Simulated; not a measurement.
# Ti2Ge2N2, PBE: a self-consistent calculation at fixed positions

Program: an electronic-structure code (development build), plane waves with its own PAW datasets. The cell is a known structure type with other elements put in, then strained and with its atoms displaced. It was generated, and needn't be a real material.

## Input

Lengths are in Å, energies in eV and positions fractional. Keys for the starting density, mixing and convergence are left out.

```yaml
crystal:
  lattice:
    - [3.281408, -0.003703, -0.016879]
    - [-0.003703, 3.28463, 0.012268]
    - [-0.037449, 0.027217, 7.20812]
  atoms:
    - { symbol: Ti, position: [0.238351, 0.264429, 0.247678] }
    - { symbol: Ti, position: [0.776502, 0.753399, 0.750408] }
    - { symbol: Ge, position: [0.744291, 0.214947, 0.010653] }
    - { symbol: Ge, position: [0.295883, 0.759126, 0.005437] }
    - { symbol: "N", position: [0.239821, 0.274544, 0.613006] }
    - { symbol: "N", position: [0.733835, 0.75221, 0.386547] }
kpoints:
  mp_grid: { grid: [6, 6, 3], shift: [0.5, 0.5, 0.5] }
magnetization:
  spin_polarized: false
scf:
  occupations: { method: methfessel_paxton, width: 0.0275 }
  lower_state_search: "off"
hamiltonian:
  pseudopotentials: { kind: paw }
  xc: pbe
basis:
  ecutwfc: 420
```

## Result

- Free energy: -14352.2622 eV per cell, -2392.0437 eV per atom (its zero depends on the PAW datasets)
- Energy extrapolated to zero smearing: -14352.2621 eV per cell
- Valence electrons: 62
- k-points at the start of the run: 54
- Spin: not polarised

Electrons near each atom are the smooth valence density's integral over a sphere (radii in Å: Ti 1.40, Ge 1.40, N 1.02). The spheres may overlap, only waves up to 11 Å⁻¹ are summed, and the values aren't ionic charges.

| Atom | Electrons |
|---|---|
| Ti 1 | 11.14 |
| Ti 2 | 10.98 |
| Ge 3 | 14.18 |
| Ge 4 | 14.17 |
| N 5 | 4.39 |
| N 6 | 4.39 |

Long-wave Fourier components of the smooth valence density, as its integral over the cell times exp(-iG·r), in electrons:

| h k l | d, Å | Re | Im |
|---|---|---|---|
| 0 0 1 | 7.208 | 18.9 | -1.32 |
| 0 0 2 | 3.604 | 5.75 | -2.36 |
| 0 1 0 | 3.285 | 1.78 | 0.27 |
| 1 0 0 | 3.281 | -1.55 | 0.28 |
| 1 0 -1 | 2.998 | 6.74 | -0.86 |
| 0 1 1 | 2.997 | -7.45 | 0.41 |
| 0 1 -1 | 2.980 | 13.4 | -0.18 |
| 1 0 1 | 2.975 | -12.7 | 1.44 |
| 1 0 -2 | 2.439 | 0.88 | 0.61 |
| 0 1 2 | 2.437 | -3.44 | 0.44 |
| 0 1 -2 | 2.419 | 8.82 | 0.01 |
| 1 0 2 | 2.414 | -9.16 | 0.10 |
| 0 0 3 | 2.403 | 18.8 | -2.53 |
| 1 -1 0 | 2.324 | 0.05 | 4.34 |

This state isn't known to be the ground state.
